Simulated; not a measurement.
# HgS4Cd, PBE: a self-consistent calculation at fixed positions

Program: an electronic-structure code (development build), plane waves with its own PAW datasets. The cell matches entry 8104216 of the Crystallography Open Database, at 1.026 times its volume per atom.

## Input

Lengths are in Å, energies in eV and positions fractional. Keys for the starting density, mixing and convergence are left out.

```yaml
crystal:
  lattice:
    - [0.0, 0.0, 4.367705]
    - [5.789984, -5.789984, 2.183853]
    - [5.789984, 5.789984, -2.183853]
  atoms:
    - { symbol: Hg, position: [0.0, 0.0, 0.0] }
    - { symbol: S, position: [0.424, 0.014, 0.282] }
    - { symbol: S, position: [0.562, 0.282, 0.986] }
    - { symbol: S, position: [0.156, 0.986, 0.718] }
    - { symbol: S, position: [0.858, 0.718, 0.014] }
    - { symbol: Cd, position: [0.75, 0.5, 0.5] }
kpoints:
  mp_grid: { grid: [5, 3, 3], shift: [0.5, 0.0, 0.0] }
magnetization:
  spin_polarized: false
scf:
  occupations: { method: fermi_dirac }
  lower_state_search: "off"
hamiltonian:
  pseudopotentials: { kind: paw }
  xc: pbe
basis:
  ecutwfc: 420
```

## Result

- Free energy: -25667.4112 eV per cell, -4277.9019 eV per atom (its zero depends on the PAW datasets)
- Energy extrapolated to zero smearing: -25667.0951 eV per cell
- Valence electrons: 64
- k-points at the start of the run: 23
- Spin: not polarised

Electrons near each atom are the smooth valence density's integral over a sphere (radii in Å: Hg 1.40, S 1.32, Cd 1.40). The spheres may overlap, only waves up to 11 Å⁻¹ are summed, and the values aren't ionic charges.

| Atom | Electrons |
|---|---|
| Hg 1 | 18.45 |
| S 2 | 4.83 |
| S 3 | 4.83 |
| S 4 | 4.83 |
| S 5 | 4.83 |
| Cd 6 | 18.47 |

Long-wave Fourier components of the smooth valence density, as its integral over the cell times exp(-iG·r), in electrons:

| h k l | d, Å | Re | Im |
|---|---|---|---|
| 0 1 0 | 8.188 | 8.47 | 0.00 |
| 0 0 1 | 8.188 | 8.47 | 0.00 |
| 0 1 1 | 5.790 | 31.0 | 0.00 |
| 0 1 -1 | 5.790 | 31.0 | 0.00 |
| 0 2 0 | 4.094 | 31.4 | 0.00 |
| 0 0 2 | 4.094 | 31.4 | 0.00 |
| 1 0 -1 | 4.087 | 12.8 | -15.3 |
| 1 1 0 | 4.087 | 12.8 | -15.3 |
| 1 1 -1 | 4.087 | 12.8 | 15.3 |
| 1 0 0 | 4.087 | 12.8 | 15.3 |
| 0 2 1 | 3.662 | -9.59 | 0.00 |
| 0 2 -1 | 3.662 | -6.87 | 0.00 |
| 0 1 -2 | 3.662 | -9.59 | 0.00 |
| 0 1 2 | 3.662 | -6.87 | 0.00 |

This state isn't known to be the ground state.
